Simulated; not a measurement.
# FP, a composed functional: a self-consistent calculation at fixed positions

Program: an electronic-structure code (development build), plane waves with its own PAW datasets. The system is an isolated atom, molecule or cluster in a periodic box.

## Input

Lengths are in Å, energies in eV and positions fractional. Keys for the starting density, mixing and convergence are left out.

```yaml
crystal:
  lattice:
    - [10.416413, 0.0, 0.0]
    - [0.0, 10.73458, 0.0]
    - [0.0, 0.0, 10.487823]
  atoms:
    - { symbol: F, position: [0.534782857, 0.554961377, 0.456089981], spin: 0.5 }
    - { symbol: P, position: [0.465217143, 0.445038623, 0.543910019], spin: 0.5 }
kpoints:
  mp_grid: { grid: [1, 1, 1], shift: [0.0, 0.0, 0.0] }
magnetization:
  spin_polarized: true
scf:
  occupations: { method: fermi_dirac }
hamiltonian:
  pseudopotentials: { kind: paw }
  xc: { exchange: r2scan, correlation: pbe }
basis:
  ecutwfc: 500
total_charge: 1
```

## Result

- Free energy: -1558.4553 eV per cell, -779.2277 eV per atom (its zero depends on the PAW datasets)
- Energy extrapolated to zero smearing: -1558.4513 eV per cell
- Valence electrons: 11
- k-points at the start of the run: 1
- Spin: collinear
- Total spin moment of the cell: about 1.0 μB

Electrons near each atom are the smooth valence density's integral over a sphere (radii in Å: F 0.96, P 1.39). The spheres may overlap, only waves up to 11 Å⁻¹ are summed, and the values aren't ionic charges. The spin moments are the program's own, from other spheres that don't overlap.

| Atom | Electrons | Spin moment, μB |
|---|---|---|
| F 1 | 6.67 | 0.06 |
| P 2 | 4.27 | 0.20 |

Long-wave Fourier components of the smooth valence density, as its integral over the cell times exp(-iG·r), in electrons:

| h k l | d, Å | Re | Im |
|---|---|---|---|
| 0 1 0 | 10.735 | -9.96 | 1.07 |
| 0 0 1 | 10.488 | -10.2 | -0.86 |
| 1 0 0 | 10.416 | -10.3 | 0.70 |
| 0 1 1 | 7.502 | 10.2 | -0.22 |
| 0 1 -1 | 7.502 | 8.23 | -1.93 |
| 1 1 0 | 7.476 | 8.56 | -1.77 |
| 1 -1 0 | 7.476 | 10.0 | 0.42 |
| 1 0 1 | 7.391 | 10.0 | 0.19 |
| 1 0 -1 | 7.391 | 8.93 | -1.55 |
| 1 1 1 | 6.087 | -9.35 | 0.96 |
| 1 1 -1 | 6.087 | -6.49 | 2.54 |
| 1 -1 1 | 6.087 | -8.88 | -1.36 |
| 1 -1 -1 | 6.087 | -9.70 | 0.49 |
| 0 2 0 | 5.367 | 7.30 | -2.17 |

This state isn't known to be the ground state.
